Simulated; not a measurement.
# Al4Li4Bi4, r2SCAN: a self-consistent calculation at fixed positions

Program: an electronic-structure code (development build), plane waves with its own PAW datasets. The cell is a known structure type with other elements put in, at an estimated volume. It was generated, and needn't be a real material.

## Input

Lengths are in Å, energies in eV and positions fractional. Keys for the starting density, mixing and convergence are left out.

```yaml
crystal:
  lattice:
    - [5.6868, 0.0, 0.0]
    - [0.0, 5.962372, 0.0]
    - [1.525102, 0.0, 5.965654]
  atoms:
    - { symbol: Al, position: [0.68802, 0.39152, 0.392] }
    - { symbol: Al, position: [0.81198, 0.89152, 0.108] }
    - { symbol: Al, position: [0.31198, 0.60848, 0.608] }
    - { symbol: Al, position: [0.18802, 0.10848, 0.892] }
    - { symbol: Li, position: [0.23485, 0.54156, 0.08928] }
    - { symbol: Li, position: [0.26515, 0.04156, 0.41072] }
    - { symbol: Li, position: [0.76515, 0.45844, 0.91072] }
    - { symbol: Li, position: [0.73485, 0.95844, 0.58928] }
    - { symbol: Bi, position: [0.95138, 0.19521, 0.1993] }
    - { symbol: Bi, position: [0.54862, 0.69521, 0.3007] }
    - { symbol: Bi, position: [0.04862, 0.80479, 0.8007] }
    - { symbol: Bi, position: [0.45138, 0.30479, 0.6993] }
kpoints:
  mp_grid: { grid: [3, 3, 3], shift: [0.0, 0.5, 0.0] }
magnetization:
  spin_polarized: false
scf:
  occupations: { method: fermi_dirac }
  lower_state_search: "off"
hamiltonian:
  pseudopotentials: { kind: paw }
  xc: r2scan
basis:
  ecutwfc: 500
```

## Result

- Free energy: -52589.9867 eV per cell, -4382.4989 eV per atom (its zero depends on the PAW datasets)
- Energy extrapolated to zero smearing: -52589.9079 eV per cell
- Valence electrons: 84
- k-points at the start of the run: 10
- Spin: not polarised

Electrons near each atom are the smooth valence density's integral over a sphere (radii in Å: Al 1.40, Li 1.40, Bi 1.40). The spheres may overlap, only waves up to 11 Å⁻¹ are summed, and the values aren't ionic charges.

| Atom | Electrons |
|---|---|
| Al 1 | 4.24 |
| Al 2 | 4.24 |
| Al 3 | 4.24 |
| Al 4 | 4.24 |
| Li 5 | 2.91 |
| Li 6 | 2.91 |
| Li 7 | 2.91 |
| Li 8 | 2.91 |
| Bi 9 | 14.03 |
| Bi 10 | 14.03 |
| Bi 11 | 14.03 |
| Bi 12 | 14.03 |

Long-wave Fourier components of the smooth valence density, as its integral over the cell times exp(-iG·r), in electrons:

| h k l | d, Å | Re | Im |
|---|---|---|---|
| 1 0 1 | 4.664 | 27.5 | 0.00 |
| 0 1 1 | 4.217 | 0.66 | 0.00 |
| 0 1 -1 | 4.217 | 0.66 | 0.00 |
| 1 1 0 | 4.046 | 13.9 | 0.00 |
| 1 -1 0 | 4.046 | 13.9 | 0.00 |
| 1 1 1 | 3.674 | -28.7 | 0.00 |
| 1 -1 1 | 3.674 | 28.7 | 0.00 |
| 1 0 -1 | 3.625 | 4.28 | 0.00 |
| 1 1 -1 | 3.097 | 30.9 | 0.00 |
| 1 -1 -1 | 3.097 | -30.9 | 0.00 |
| 0 0 2 | 2.983 | -21.8 | 0.00 |
| 0 2 0 | 2.981 | -17.7 | 0.00 |
| 2 0 0 | 2.755 | 15.9 | 0.00 |
| 0 1 2 | 2.668 | -13.3 | 0.00 |

This state isn't known to be the ground state.
